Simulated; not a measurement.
# Ni8Re2Nd2, r2SCAN: a self-consistent calculation at fixed positions

Program: an electronic-structure code (development build), plane waves with its own PAW datasets. The cell is a known structure type with other elements put in, at an estimated volume. It was generated, and needn't be a real material.

## Input

Lengths are in Å, energies in eV and positions fractional. Keys for the starting density, mixing and convergence are left out.

```yaml
crystal:
  lattice:
    - [5.18192, 0.0, 0.0]
    - [-2.59096, 4.487678, 0.0]
    - [0.0, 0.0, 7.132205]
  atoms:
    - { symbol: Ni, position: [0.3333, 0.6667, 0.0] }
    - { symbol: Ni, position: [0.6666, 0.3333, 0.0] }
    - { symbol: Re, position: [0.3333, 0.6667, 0.5] }
    - { symbol: Re, position: [0.6666, 0.3333, 0.5] }
    - { symbol: Nd, position: [0.0, 0.0, 0.5] }
    - { symbol: Nd, position: [0.0, 0.0, 0.0] }
    - { symbol: Ni, position: [0.5, 0.0, 0.28] }
    - { symbol: Ni, position: [0.5, 0.5, 0.28] }
    - { symbol: Ni, position: [0.0, 0.5, 0.28] }
    - { symbol: Ni, position: [0.0, 0.5, 0.72] }
    - { symbol: Ni, position: [0.5, 0.5, 0.72] }
    - { symbol: Ni, position: [0.5, 0.0, 0.72] }
kpoints:
  mp_grid: { grid: [4, 4, 3], shift: [0.0, 0.0, 0.5] }
magnetization:
  spin_polarized: false
scf:
  occupations: { method: fermi_dirac }
  lower_state_search: standard
hamiltonian:
  pseudopotentials: { kind: paw }
  xc: r2scan
basis:
  ecutwfc: 500
```

## Result

- Free energy: -83203.9805 eV per cell, -6933.6650 eV per atom (its zero depends on the PAW datasets)
- Energy extrapolated to zero smearing: -83203.5068 eV per cell
- Valence electrons: 202
- k-points at the start of the run: 26 (the crystal's symmetry wasn't imposed)
- Spin: not polarised

Electrons near each atom are the smooth valence density's integral over a sphere (radii in Å: Ni 1.38, Re 1.40, Nd 1.40). The spheres may overlap, only waves up to 11 Å⁻¹ are summed, and the values aren't ionic charges.

| Atom | Electrons |
|---|---|
| Ni 1 | 17.73 |
| Ni 2 | 17.73 |
| Re 3 | 14.93 |
| Re 4 | 14.93 |
| Nd 5 | 11.79 |
| Nd 6 | 11.53 |
| Ni 7 | 18.61 |
| Ni 8 | 18.61 |
| Ni 9 | 18.61 |
| Ni 10 | 18.61 |
| Ni 11 | 18.61 |
| Ni 12 | 18.61 |

Long-wave Fourier components of the smooth valence density, as its integral over the cell times exp(-iG·r), in electrons:

| h k l | d, Å | Re | Im |
|---|---|---|---|
| 0 0 1 | 7.132 | -11.8 | 0.00 |
| 0 1 0 | 4.488 | -39.4 | 0.00 |
| 1 0 0 | 4.488 | -39.4 | -0.01 |
| 1 -1 0 | 4.488 | -39.4 | -0.01 |
| 0 1 1 | 3.798 | 0.73 | 0.00 |
| 0 1 -1 | 3.798 | 0.73 | 0.00 |
| 1 0 1 | 3.798 | 0.73 | 0.00 |
| 1 0 -1 | 3.798 | 0.73 | 0.00 |
| 1 -1 1 | 3.798 | 0.73 | 0.00 |
| 1 -1 -1 | 3.798 | 0.73 | 0.00 |
| 0 0 2 | 3.566 | -17.0 | 0.00 |
| 0 1 2 | 2.792 | 15.5 | 0.00 |
| 0 1 -2 | 2.792 | 15.5 | 0.00 |
| 1 0 2 | 2.792 | 15.5 | -0.01 |

This state isn't known to be the ground state.
